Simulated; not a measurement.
# Pd2B12, RPBE: a self-consistent calculation at fixed positions

Program: an electronic-structure code (development build), plane waves with its own PAW datasets. The cell is a slab in vacuum. It was generated, and needn't be a real material.

## Input

Lengths are in Å, energies in eV and positions fractional. Keys for the starting density, mixing and convergence are left out.

```yaml
crystal:
  lattice:
    - [3.779885, 0.0, 0.0]
    - [-0.145451, -3.827189, 0.0]
    - [0.0, 0.0, 23.65077457]
  atoms:
    - { symbol: Pd, position: [0.992435, 0.000787, 0.48251828] }
    - { symbol: Pd, position: [0.943246, 0.929868, 0.64060374] }
    - { symbol: B, position: [0.521089, 0.466751, 0.35939626] }
    - { symbol: B, position: [0.471922, 0.493021, 0.51880079] }
    - { symbol: B, position: [0.48841, 0.188321, 0.40634931] }
    - { symbol: B, position: [0.470944, 0.125547, 0.56214146] }
    - { symbol: B, position: [0.464324, 0.462348, 0.45068041] }
    - { symbol: B, position: [0.479779, 0.447774, 0.60946981] }
    - { symbol: B, position: [0.497439, 0.795571, 0.4062618] }
    - { symbol: B, position: [0.490315, 0.743374, 0.55919284] }
    - { symbol: B, position: [0.182371, 0.496487, 0.40348041] }
    - { symbol: B, position: [0.181312, 0.485945, 0.56490146] }
    - { symbol: B, position: [0.820982, 0.500028, 0.40568426] }
    - { symbol: B, position: [0.742876, 0.48951, 0.56312283] }
kpoints:
  mp_grid: { grid: [5, 5, 1], shift: [0.5, 0.5, 0.0] }
magnetization:
  spin_polarized: false
scf:
  occupations: { method: fermi_dirac }
  lower_state_search: "off"
hamiltonian:
  pseudopotentials: { kind: paw }
  xc: rpbe
efield:
  axis: 3
  dipole_correction: true
  amplitude: -0.05
basis:
  ecutwfc: 420
```

## Result

- Free energy: -15826.8803 eV per cell, -1130.4914 eV per atom (its zero depends on the PAW datasets)
- Energy extrapolated to zero smearing: -15826.7676 eV per cell
- Valence electrons: 72
- k-points at the start of the run: 13
- Spin: not polarised

Electrons near each atom are the smooth valence density's integral over a sphere (radii in Å: Pd 1.40, B 1.15). The spheres may overlap, only waves up to 11 Å⁻¹ are summed, and the values aren't ionic charges.

| Atom | Electrons |
|---|---|
| Pd 1 | 17.02 |
| Pd 2 | 16.92 |
| B 3 | 3.56 |
| B 4 | 4.58 |
| B 5 | 4.32 |
| B 6 | 3.82 |
| B 7 | 4.19 |
| B 8 | 3.78 |
| B 9 | 4.01 |
| B 10 | 5.06 |
| B 11 | 4.36 |
| B 12 | 4.18 |
| B 13 | 4.18 |
| B 14 | 4.64 |

Long-wave Fourier components of the smooth valence density, as its integral over the cell times exp(-iG·r), in electrons:

| h k l | d, Å | Re | Im |
|---|---|---|---|
| 0 0 1 | 23.651 | -59.8 | 8.78 |
| 0 0 2 | 11.825 | 31.1 | -9.76 |
| 0 0 3 | 7.884 | -3.49 | 1.71 |
| 0 0 4 | 5.913 | -9.05 | 9.16 |
| 0 0 5 | 4.730 | 4.86 | -14.7 |
| 0 0 6 | 3.942 | 6.62 | 11.5 |
| 0 1 0 | 3.827 | 13.4 | 4.59 |
| 0 1 1 | 3.778 | -15.1 | 6.15 |
| 0 1 -1 | 3.778 | -5.99 | -11.6 |
| 1 0 0 | 3.777 | 13.6 | 4.13 |
| 1 0 1 | 3.730 | -13.9 | 6.32 |
| 1 0 -1 | 3.730 | -7.18 | -11.3 |
| 0 1 2 | 3.641 | 10.4 | -11.3 |
| 0 1 -2 | 3.641 | -1.08 | 8.55 |

This state isn't known to be the ground state.
